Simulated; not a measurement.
# TaCuN2Fe, a composed functional: a self-consistent calculation at fixed positions

Program: an electronic-structure code (development build), plane waves with its own PAW datasets. The cell is a crystal's, with a point defect. It was generated, and needn't be a real material.

## Input

Lengths are in Å, energies in eV and positions fractional. Keys for the starting density, mixing and convergence are left out.

```yaml
crystal:
  lattice:
    - [3.519636, -0.004415, -0.008698]
    - [-1.763641, 2.899147, 0.02599]
    - [-0.013573, -1.884973, 6.629202]
  atoms:
    - { symbol: Ta, position: [0.499142, 0.99985, 0.505025] }
    - { symbol: Cu, position: [0.007666, 0.009707, 0.001507], spin: 1.0 }
    - { symbol: "N", position: [0.12743, 0.255732, 0.350022] }
    - { symbol: "N", position: [0.886238, 0.767668, 0.642535] }
    - { symbol: Fe, position: [0.831017, 0.456277, 0.220034], spin: -4.0 }
kpoints:
  mp_grid: { grid: [4, 4, 2], shift: [0, 0, 0] }
magnetization:
  spin_polarized: true
scf:
  occupations: { method: gaussian, width: 0.185 }
hamiltonian:
  pseudopotentials: { kind: paw }
  xc:
    exchange: pbe
    correlation: pbe
    exx: { coeff: 0.391, omega: 0.225 }
basis:
  ecutwfc: 420
```

## Result

The hybrid ran on the mesh above. Its free energy and density were then corrected to a 6×6×3 mesh, by adding the change that a PBE run showed between the two meshes.

- Free energy: -21802.1547 eV per cell, -4360.4309 eV per atom (its zero depends on the PAW datasets)
- Valence electrons: 58
- k-points at the start of the run: 20
- Spin: collinear
- Total spin moment of the cell: about -2.2 μB

Electrons near each atom are the smooth valence density's integral over a sphere (radii in Å: Ta 1.40, Cu 1.40, N 1.02, Fe 1.40). The spheres may overlap, only waves up to 11 Å⁻¹ are summed, and the values aren't ionic charges. The spin moments are the program's own, from other spheres that don't overlap.

| Atom | Electrons | Spin moment, μB |
|---|---|---|
| Ta 1 | 11.22 | 0.22 |
| Cu 2 | 18.40 | 0.04 |
| N 3 | 5.07 | 0.04 |
| N 4 | 4.89 | 0.04 |
| Fe 5 | 16.06 | -2.77 |

Long-wave Fourier components of the smooth valence density, as its integral over the cell times exp(-iG·r), in electrons:

| h k l | d, Å | Re | Im |
|---|---|---|---|
| 0 0 1 | 6.643 | 4.02 | -14.4 |
| 0 0 2 | 3.321 | 9.25 | -5.27 |
| 1 -1 0 | 2.983 | 5.06 | -7.70 |
| 1 0 0 | 2.973 | 18.8 | 8.91 |
| 1 0 -1 | 2.874 | 12.6 | 6.74 |
| 1 -1 1 | 2.873 | 12.0 | 6.37 |
| 0 1 -1 | 2.861 | 14.3 | -12.4 |
| 0 1 0 | 2.792 | 9.67 | -3.79 |
| 1 -1 -1 | 2.591 | 18.9 | -8.20 |
| 1 0 1 | 2.577 | 22.7 | -4.07 |
| 0 1 -2 | 2.489 | 22.8 | -0.54 |
| 1 0 -2 | 2.396 | -4.04 | -6.41 |
| 1 -1 2 | 2.389 | 7.62 | 8.72 |
| 0 1 1 | 2.360 | -0.42 | 8.06 |

This state isn't known to be the ground state.
